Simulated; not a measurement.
# CsIn3, r2SCAN: a self-consistent calculation at fixed positions

Program: an electronic-structure code (development build), plane waves with its own PAW datasets. The cell is a known structure type with other elements put in, then strained and with its atoms displaced. It was generated, and needn't be a real material.

## Input

Lengths are in Å, energies in eV and positions fractional. Keys for the starting density, mixing and convergence are left out.

```yaml
crystal:
  lattice:
    - [4.733931, 0.0796, 0.016912]
    - [0.0796, 4.638398, 0.161152]
    - [0.016912, 0.161152, 4.7775]
  atoms:
    - { symbol: Cs, position: [0.999372, 0.997579, 0.045153] }
    - { symbol: In, position: [0.002429, 0.465626, 0.518211] }
    - { symbol: In, position: [0.499027, 0.963771, 0.506651] }
    - { symbol: In, position: [0.474118, 0.520045, 0.011593] }
kpoints:
  mp_grid: { grid: [4, 4, 4], shift: [0.5, 0.0, 0.5] }
magnetization:
  spin_polarized: false
scf:
  occupations: { method: fermi_dirac }
  lower_state_search: "off"
hamiltonian:
  pseudopotentials: { kind: paw }
  xc: r2scan
basis:
  ecutwfc: 500
```

## Result

- Free energy: -22519.4015 eV per cell, -5629.8504 eV per atom (its zero depends on the PAW datasets)
- Energy extrapolated to zero smearing: -22519.3666 eV per cell
- Valence electrons: 48
- k-points at the start of the run: 32
- Spin: not polarised

Electrons near each atom are the smooth valence density's integral over a sphere (radii in Å: Cs 1.40, In 1.40). The spheres may overlap, only waves up to 11 Å⁻¹ are summed, and the values aren't ionic charges.

| Atom | Electrons |
|---|---|
| Cs 1 | 6.87 |
| In 2 | 11.45 |
| In 3 | 11.45 |
| In 4 | 11.46 |

Long-wave Fourier components of the smooth valence density, as its integral over the cell times exp(-iG·r), in electrons:

| h k l | d, Å | Re | Im |
|---|---|---|---|
| 0 0 1 | 4.769 | -4.79 | -0.73 |
| 1 0 0 | 4.732 | -4.49 | -1.85 |
| 0 1 0 | 4.628 | -4.54 | 1.45 |
| 0 1 1 | 3.441 | -4.51 | -0.02 |
| 1 0 1 | 3.368 | -4.70 | -0.97 |
| 1 1 0 | 3.366 | -4.25 | -3.20 |
| 1 0 -1 | 3.350 | -4.53 | -1.35 |
| 1 -1 0 | 3.255 | -4.50 | 5.91 |
| 0 1 -1 | 3.214 | -4.85 | 1.92 |
| 1 1 1 | 2.822 | 23.7 | 1.09 |
| 1 -1 -1 | 2.745 | 22.5 | 1.05 |
| 1 1 -1 | 2.683 | 21.9 | 5.35 |
| 1 -1 1 | 2.634 | 21.3 | -3.14 |
| 0 0 2 | 2.385 | 19.0 | -3.56 |

This state isn't known to be the ground state.
